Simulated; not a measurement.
# Gd2As4Fe2, r2SCAN +U: a self-consistent calculation at fixed positions

Program: an electronic-structure code (development build), plane waves with its own PAW datasets. The cell is a known structure type with other elements put in, at an estimated volume. It was generated, and needn't be a real material.

## Input

Lengths are in Å, energies in eV and positions fractional. Keys for the starting density, mixing and convergence are left out.

```yaml
crystal:
  lattice:
    - [3.8421219, 0.0, 0.0]
    - [0.0, 3.8421219, 0.0]
    - [0.0, 0.0, 9.74082669]
  atoms:
    - { symbol: Gd, position: [0.25, 0.25, 0.23753], spin: 7.0 }
    - { symbol: Gd, position: [0.75, 0.75, 0.76247], spin: 7.0 }
    - { symbol: As, position: [0.75, 0.25, 0.0] }
    - { symbol: As, position: [0.25, 0.75, 0.0] }
    - { symbol: As, position: [0.75, 0.75, 0.33898] }
    - { symbol: As, position: [0.25, 0.25, 0.66102] }
    - { symbol: Fe, position: [0.75, 0.25, 0.5], spin: 4.0 }
    - { symbol: Fe, position: [0.25, 0.75, 0.5], spin: 4.0 }
kpoints:
  mp_grid: { grid: [5, 5, 2], shift: [0.0, 0.0, 0.0] }
magnetization:
  spin_polarized: true
scf:
  occupations: { method: gaussian, width: 0.03 }
  lower_state_search: full
hamiltonian:
  pseudopotentials: { kind: paw }
  xc: r2scan
  hubbard:
    projectors: atomic
    sites:
      - { species: Fe, l: d, u_eff: 2.13 }
      - { species: Gd, l: f, u_eff: 2.84 }
basis:
  ecutwfc: 500
```

## Result

- Free energy: -47126.6195 eV per cell, -5890.8274 eV per atom (its zero depends on the PAW datasets)
- Energy extrapolated to zero smearing: -47126.6195 eV per cell
- Valence electrons: 128
- k-points at the start of the run: 26 (the crystal's symmetry wasn't imposed)
- Spin: collinear
- Total spin moment of the cell: about 7.9 μB

Electrons near each atom are the smooth valence density's integral over a sphere (radii in Å: Gd 1.40, As 1.40, Fe 1.40). The spheres may overlap, only waves up to 11 Å⁻¹ are summed, and the values aren't ionic charges. The spin moments are the program's own, from other spheres that don't overlap.

| Atom | Electrons | Spin moment, μB |
|---|---|---|
| Gd 1 | 15.81 | 7.05 |
| Gd 2 | 15.81 | 7.05 |
| As 3 | 14.16 | -0.07 |
| As 4 | 14.16 | -0.07 |
| As 5 | 14.55 | -0.08 |
| As 6 | 14.55 | -0.08 |
| Fe 7 | 15.71 | -3.01 |
| Fe 8 | 15.71 | -3.01 |

Long-wave Fourier components of the smooth valence density, as its integral over the cell times exp(-iG·r), in electrons:

| h k l | d, Å | Re | Im |
|---|---|---|---|
| 0 0 1 | 9.741 | -14.7 | 0.00 |
| 0 0 2 | 4.870 | 14.0 | 0.00 |
| 0 1 1 | 3.574 | -4.68 | 0.00 |
| 0 1 -1 | 3.574 | 4.68 | 0.00 |
| 1 0 1 | 3.574 | -4.67 | 0.00 |
| 1 0 -1 | 3.574 | 4.69 | 0.00 |
| 0 0 3 | 3.247 | 13.2 | 0.00 |
| 0 1 2 | 3.017 | -21.5 | 0.00 |
| 0 1 -2 | 3.017 | 21.5 | 0.00 |
| 1 0 2 | 3.017 | -21.5 | 0.00 |
| 1 0 -2 | 3.017 | 21.5 | 0.00 |
| 1 1 0 | 2.717 | 2.54 | 0.01 |
| 1 -1 0 | 2.717 | -2.54 | 0.01 |
| 1 1 1 | 2.617 | 5.66 | -0.01 |

This state isn't known to be the ground state.
